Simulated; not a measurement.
# Cd, a composed functional: a self-consistent calculation at fixed positions

Program: an electronic-structure code (development build), plane waves with its own PAW datasets. The cell is a known structure type with other elements put in, then strained and with its atoms displaced. It was generated, and needn't be a real material.

## Input

Lengths are in Å, energies in eV and positions fractional. Keys for the starting density, mixing and convergence are left out.

```yaml
crystal:
  lattice:
    - [0.018466, 2.295575, 2.334737]
    - [2.419957, 0.030517, 2.322686]
    - [2.482219, 2.345786, -0.031745]
  atoms:
    - { symbol: Cd, position: [0.927402, 0.064017, 0.954957] }
kpoints:
  mp_grid: { grid: [4, 4, 4], shift: [0, 0, 0] }
magnetization:
  spin_polarized: false
scf:
  occupations: { method: fermi_dirac }
hamiltonian:
  pseudopotentials: { kind: paw }
  xc: { exchange: pbe, correlation: pbe, exx: { coeff: 0.159 } }
basis:
  ecutwfc: 420
```

## Result

The hybrid ran on the mesh above. Its free energy and density were then corrected to a 7×7×6 mesh, by adding the change that a PBE run showed between the two meshes.

- Free energy: -8256.2928 eV per cell, -8256.2928 eV per atom (its zero depends on the PAW datasets)
- Valence electrons: 20
- k-points at the start of the run: 36
- Spin: not polarised

Electrons near each atom are the smooth valence density's integral over a sphere (radii in Å: Cd 1.40). The spheres may overlap, only waves up to 11 Å⁻¹ are summed, and the values aren't ionic charges.

| Atom | Electrons |
|---|---|
| Cd 1 | 18.61 |

Long-wave Fourier components of the smooth valence density, as its integral over the cell times exp(-iG·r), in electrons:

| h k l | d, Å | Re | Im |
|---|---|---|---|
| 0 0 1 | 2.782 | 12.2 | 3.56 |
| 1 1 1 | 2.733 | 11.9 | 4.16 |
| 1 0 0 | 2.704 | 11.2 | 5.49 |
| 0 1 0 | 2.688 | 11.4 | -4.85 |
| 0 1 1 | 2.441 | 11.3 | -1.36 |
| 1 1 0 | 2.344 | 11.0 | 0.59 |
| 1 0 1 | 2.304 | 8.00 | 7.29 |
| 1 0 -1 | 1.706 | 7.32 | 1.28 |
| 1 1 2 | 1.705 | 6.04 | 4.31 |
| 1 2 1 | 1.675 | 7.19 | -0.47 |
| 0 1 -1 | 1.650 | 5.44 | -4.45 |
| 1 -1 0 | 1.648 | 4.58 | 5.31 |
| 2 1 1 | 1.637 | 4.87 | 4.94 |
| 0 1 2 | 1.481 | 5.65 | 0.94 |

This state isn't known to be the ground state.
